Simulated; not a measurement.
# O6Ba2YRu, r2SCAN: a self-consistent calculation at fixed positions

Program: an electronic-structure code (development build), plane waves with its own PAW datasets. The cell is strained, with displaced atoms. It was generated, and needn't be a real material.

## Input

Lengths are in Å, energies in eV and positions fractional. Keys for the starting density, mixing and convergence are left out.

```yaml
crystal:
  lattice:
    - [0.051015, 4.055436, 4.366615]
    - [4.165886, 0.138762, 4.278867]
    - [4.233172, 4.034974, 0.071476]
  atoms:
    - { symbol: O, position: [0.716518, 0.297817, 0.269139] }
    - { symbol: O, position: [0.227985, 0.737607, 0.269906] }
    - { symbol: O, position: [0.269551, 0.761894, 0.700889] }
    - { symbol: O, position: [0.791523, 0.237426, 0.703601] }
    - { symbol: O, position: [0.243136, 0.27032, 0.751539] }
    - { symbol: O, position: [0.658526, 0.764272, 0.262318] }
    - { symbol: Ba, position: [0.242274, 0.250049, 0.229626] }
    - { symbol: Ba, position: [0.77609, 0.771752, 0.733784] }
    - { symbol: "Y", position: [0.99901, 0.99484, 0.010655] }
    - { symbol: Ru, position: [0.457606, 0.537053, 0.506211] }
kpoints:
  mp_grid: { grid: [4, 4, 4], shift: [0.5, 0.0, 0.0] }
magnetization:
  spin_polarized: false
scf:
  occupations: { method: fermi_dirac }
  lower_state_search: "off"
hamiltonian:
  pseudopotentials: { kind: paw }
  xc: r2scan
basis:
  ecutwfc: 500
```

## Result

- Free energy: -25099.4737 eV per cell, -2509.9474 eV per atom (its zero depends on the PAW datasets)
- Energy extrapolated to zero smearing: -25099.3462 eV per cell
- Valence electrons: 83
- k-points at the start of the run: 32
- Spin: not polarised

Electrons near each atom are the smooth valence density's integral over a sphere (radii in Å: O 0.95, Ba 1.40, Y 1.40, Ru 1.40). The spheres may overlap, only waves up to 11 Å⁻¹ are summed, and the values aren't ionic charges.

| Atom | Electrons |
|---|---|
| O 1 | 5.69 |
| O 2 | 5.86 |
| O 3 | 5.83 |
| O 4 | 5.71 |
| O 5 | 5.70 |
| O 6 | 5.77 |
| Ba 7 | 7.41 |
| Ba 8 | 7.40 |
| Y 9 | 9.42 |
| Ru 10 | 16.31 |

Long-wave Fourier components of the smooth valence density, as its integral over the cell times exp(-iG·r), in electrons:

| h k l | d, Å | Re | Im |
|---|---|---|---|
| 1 1 1 | 4.883 | -11.8 | -0.55 |
| 1 0 0 | 4.798 | -5.39 | -4.31 |
| 0 0 1 | 4.770 | -9.58 | -0.37 |
| 0 1 0 | 4.664 | -5.01 | 3.07 |
| 1 1 0 | 4.285 | 19.1 | -1.32 |
| 0 1 1 | 4.173 | 18.4 | -2.92 |
| 1 0 1 | 3.972 | 17.3 | 5.45 |
| 1 0 -1 | 2.996 | 12.6 | -1.76 |
| 1 2 1 | 2.982 | 12.6 | 0.53 |
| 2 1 1 | 2.971 | 13.8 | -2.10 |
| 1 1 2 | 2.920 | 12.4 | -1.26 |
| 0 1 -1 | 2.858 | 10.9 | -4.19 |
| 1 -1 0 | 2.836 | 9.99 | 6.95 |
| 2 2 1 | 2.592 | 2.64 | 1.35 |

This state isn't known to be the ground state.
